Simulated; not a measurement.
# Pr3Ga3Mg3, r2SCAN: a self-consistent calculation at fixed positions

Program: an electronic-structure code (development build), plane waves with its own PAW datasets. The cell is a slab in vacuum. It was generated, and needn't be a real material.

## Input

Lengths are in Å, energies in eV and positions fractional. Keys for the starting density, mixing and convergence are left out.

```yaml
crystal:
  lattice:
    - [7.465941, 0.0, 0.0]
    - [3.57559, -6.641398, 0.0]
    - [0.0, 0.0, 19.26585853]
  atoms:
    - { symbol: Pr, position: [0.591228, 0.445888, 0.44515376] }
    - { symbol: Pr, position: [0.986818, 0.56363, 0.44119498] }
    - { symbol: Pr, position: [0.418143, 0.970046, 0.45151364] }
    - { symbol: Ga, position: [0.019547, 0.004808, 0.44244339] }
    - { symbol: Ga, position: [0.358453, 0.34525, 0.55880502] }
    - { symbol: Ga, position: [0.67118, 0.691416, 0.55437787] }
    - { symbol: Mg, position: [0.284634, 0.763826, 0.54172928] }
    - { symbol: Mg, position: [0.996359, 0.239569, 0.55619395] }
    - { symbol: Mg, position: [0.74855, 0.012346, 0.55488752] }
kpoints:
  mp_grid: { grid: [3, 3, 1], shift: [0.5, 0.0, 0.0] }
magnetization:
  spin_polarized: false
scf:
  occupations: { method: fermi_dirac }
hamiltonian:
  pseudopotentials: { kind: paw }
  xc: r2scan
efield:
  axis: 3
  dipole_correction: true
  amplitude: 0.135
basis:
  ecutwfc: 500
```

## Result

- Free energy: -37988.5058 eV per cell, -4220.9451 eV per atom (its zero depends on the PAW datasets)
- Energy extrapolated to zero smearing: -37987.9694 eV per cell
- Valence electrons: 108
- k-points at the start of the run: 5
- Spin: not polarised

Electrons near each atom are the smooth valence density's integral over a sphere (radii in Å: Pr 1.40, Ga 1.40, Mg 1.40). The spheres may overlap, only waves up to 11 Å⁻¹ are summed, and the values aren't ionic charges.

| Atom | Electrons |
|---|---|
| Pr 1 | 10.43 |
| Pr 2 | 10.36 |
| Pr 3 | 10.47 |
| Ga 4 | 11.96 |
| Ga 5 | 11.82 |
| Ga 6 | 12.04 |
| Mg 7 | 9.03 |
| Mg 8 | 8.83 |
| Mg 9 | 8.85 |

Long-wave Fourier components of the smooth valence density, as the integral over the cell of the density times exp(-iG·r), in electrons:

| h k l | d, Å | Re | Im |
|---|---|---|---|
| 0 0 1 | 19.266 | -100 | 1.06 |
| 0 0 2 | 9.633 | 78.7 | -2.89 |
| 0 1 0 | 6.641 | 2.04 | 2.88 |
| 1 0 0 | 6.574 | -1.94 | 1.62 |
| 1 1 0 | 6.442 | 2.91 | -8.23 |
| 0 0 3 | 6.422 | -49.4 | 5.56 |
| 0 1 1 | 6.279 | -0.59 | -4.07 |
| 0 1 -1 | 6.279 | -3.79 | -1.86 |
| 1 0 1 | 6.222 | 1.22 | -5.72 |
| 1 0 -1 | 6.222 | 2.81 | 3.12 |
| 1 1 1 | 6.110 | -5.57 | 4.92 |
| 1 1 -1 | 6.110 | -0.28 | 10.8 |
| 0 1 2 | 5.468 | -0.14 | 5.39 |
| 0 1 -2 | 5.468 | 5.16 | 1.04 |

This state isn't known to be the ground state. Spin polarisation was switched off, and a magnetic state may lie much lower.
